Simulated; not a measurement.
# CaS, r2SCANh: a self-consistent calculation at fixed positions

Program: an electronic-structure code (development build), plane waves with its own PAW datasets. The cell is a known structure type with other elements put in, then strained and with its atoms displaced. It was generated, and needn't be a real material.

## Input

Lengths are in Å, energies in eV and positions fractional. Keys for the starting density, mixing and convergence are left out.

```yaml
crystal:
  lattice:
    - [0.009604, 2.988374, 2.991426]
    - [2.97132, 0.023902, 2.977128]
    - [2.97177, 2.974527, 0.023451]
  atoms:
    - { symbol: Ca, position: [0.984633, 0.047346, 0.028888] }
    - { symbol: S, position: [0.545426, 0.508091, 0.47322] }
kpoints:
  mp_grid: { grid: [3, 3, 3], shift: [0, 0, 0] }
magnetization:
  spin_polarized: false
scf:
  occupations: { method: fermi_dirac }
hamiltonian:
  pseudopotentials: { kind: paw }
  xc: r2scanh
basis:
  ecutwfc: 500
```

## Result

The hybrid ran on the mesh above. Its free energy and density were then corrected to a 5×5×5 mesh, by adding the change that an r2SCAN run showed between the two meshes.

- Free energy: -2732.0535 eV per cell, -1366.0267 eV per atom (its zero depends on the PAW datasets)
- Valence electrons: 16
- k-points at the start of the run: 14
- Spin: not polarised

Electrons near each atom are the smooth valence density's integral over a sphere (radii in Å: Ca 1.40, S 1.32). The spheres may overlap, only waves up to 11 Å⁻¹ are summed, and the values aren't ionic charges.

| Atom | Electrons |
|---|---|
| Ca 1 | 8.34 |
| S 2 | 5.36 |

Long-wave Fourier components of the smooth valence density, as the integral over the cell of the density times exp(-iG·r), in electrons:

| h k l | d, Å | Re | Im |
|---|---|---|---|
| 1 1 1 | 3.451 | 2.42 | -1.76 |
| 1 0 0 | 3.436 | 2.94 | 1.57 |
| 0 0 1 | 3.415 | 2.79 | -1.69 |
| 0 1 0 | 3.414 | 2.57 | -1.65 |
| 1 1 0 | 2.972 | 7.94 | -1.99 |
| 1 0 1 | 2.969 | 8.15 | -0.78 |
| 0 1 1 | 2.967 | 7.52 | -2.22 |
| 2 1 1 | 2.114 | 4.59 | -1.52 |
| 1 2 1 | 2.103 | 3.91 | -2.61 |
| 1 1 2 | 2.102 | 4.19 | -2.05 |
| 1 0 -1 | 2.097 | 4.52 | 0.64 |
| 1 -1 0 | 2.095 | 4.44 | 1.25 |
| 0 1 -1 | 2.087 | 4.68 | -0.64 |
| 2 2 1 | 1.800 | 2.22 | -1.52 |

This state isn't known to be the ground state.
